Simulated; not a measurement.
# Cs2YCl6Na, revPBE: a self-consistent calculation at fixed positions

Program: an electronic-structure code (development build), plane waves with its own PAW datasets. The cell is strained, with displaced atoms. It was generated, and needn't be a real material.

## Input

Lengths are in Å, energies in eV and positions fractional. Keys for the starting density, mixing and convergence are left out.

```yaml
crystal:
  lattice:
    - [-0.05461, 5.56162, 5.541199]
    - [5.450995, 0.078046, 5.408543]
    - [5.461912, 5.439882, 0.067129]
  atoms:
    - { symbol: Cs, position: [0.247181, 0.258416, 0.255737] }
    - { symbol: Cs, position: [0.756412, 0.732565, 0.745863] }
    - { symbol: "Y", position: [0.994527, 0.001688, 0.003186] }
    - { symbol: Cl, position: [0.768215, 0.249307, 0.233227] }
    - { symbol: Cl, position: [0.242076, 0.751681, 0.248088] }
    - { symbol: Cl, position: [0.229944, 0.754817, 0.76094] }
    - { symbol: Cl, position: [0.761068, 0.255042, 0.756069] }
    - { symbol: Cl, position: [0.248587, 0.231535, 0.760799] }
    - { symbol: Cl, position: [0.748398, 0.739116, 0.255728] }
    - { symbol: Na, position: [0.500235, 0.487408, 0.508376] }
kpoints:
  mp_grid: { grid: [3, 3, 3], shift: [0.5, 0.0, 0.0] }
magnetization:
  spin_polarized: false
scf:
  occupations: { method: gaussian, width: 0.2691 }
  lower_state_search: "off"
hamiltonian:
  pseudopotentials: { kind: paw }
  xc: revpbe
basis:
  ecutwfc: 420
```

## Result

- Free energy: -23211.8396 eV per cell, -2321.1840 eV per atom (its zero depends on the PAW datasets)
- Energy extrapolated to zero smearing: -23211.8396 eV per cell
- Valence electrons: 80
- k-points at the start of the run: 14
- Spin: not polarised

Electrons near each atom are the smooth valence density's integral over a sphere (radii in Å: Cs 1.40, Y 1.40, Cl 1.28, Na 1.40). The spheres may overlap, only waves up to 11 Å⁻¹ are summed, and the values aren't ionic charges.

| Atom | Electrons |
|---|---|
| Cs 1 | 6.69 |
| Cs 2 | 6.69 |
| Y 3 | 8.77 |
| Cl 4 | 6.26 |
| Cl 5 | 6.25 |
| Cl 6 | 6.25 |
| Cl 7 | 6.26 |
| Cl 8 | 6.26 |
| Cl 9 | 6.24 |
| Na 10 | 8.23 |

Long-wave Fourier components of the smooth valence density, as its integral over the cell times exp(-iG·r), in electrons:

| h k l | d, Å | Re | Im |
|---|---|---|---|
| 1 0 0 | 6.426 | 3.30 | 0.29 |
| 1 1 1 | 6.341 | 2.85 | -0.19 |
| 0 0 1 | 6.237 | 1.79 | 0.24 |
| 0 1 0 | 6.221 | -0.06 | -0.68 |
| 0 1 1 | 5.483 | 15.5 | -0.32 |
| 1 0 1 | 5.459 | 15.4 | -0.05 |
| 1 1 0 | 5.438 | 15.3 | -1.05 |
| 2 1 1 | 3.925 | 13.5 | 0.53 |
| 1 0 -1 | 3.884 | 13.5 | 0.23 |
| 1 -1 0 | 3.884 | 13.3 | -1.70 |
| 1 1 2 | 3.854 | 13.3 | 0.00 |
| 1 2 1 | 3.839 | 13.1 | -0.89 |
| 0 1 -1 | 3.784 | 13.1 | -0.27 |
| 2 0 1 | 3.336 | -1.39 | 0.76 |

This state isn't known to be the ground state.
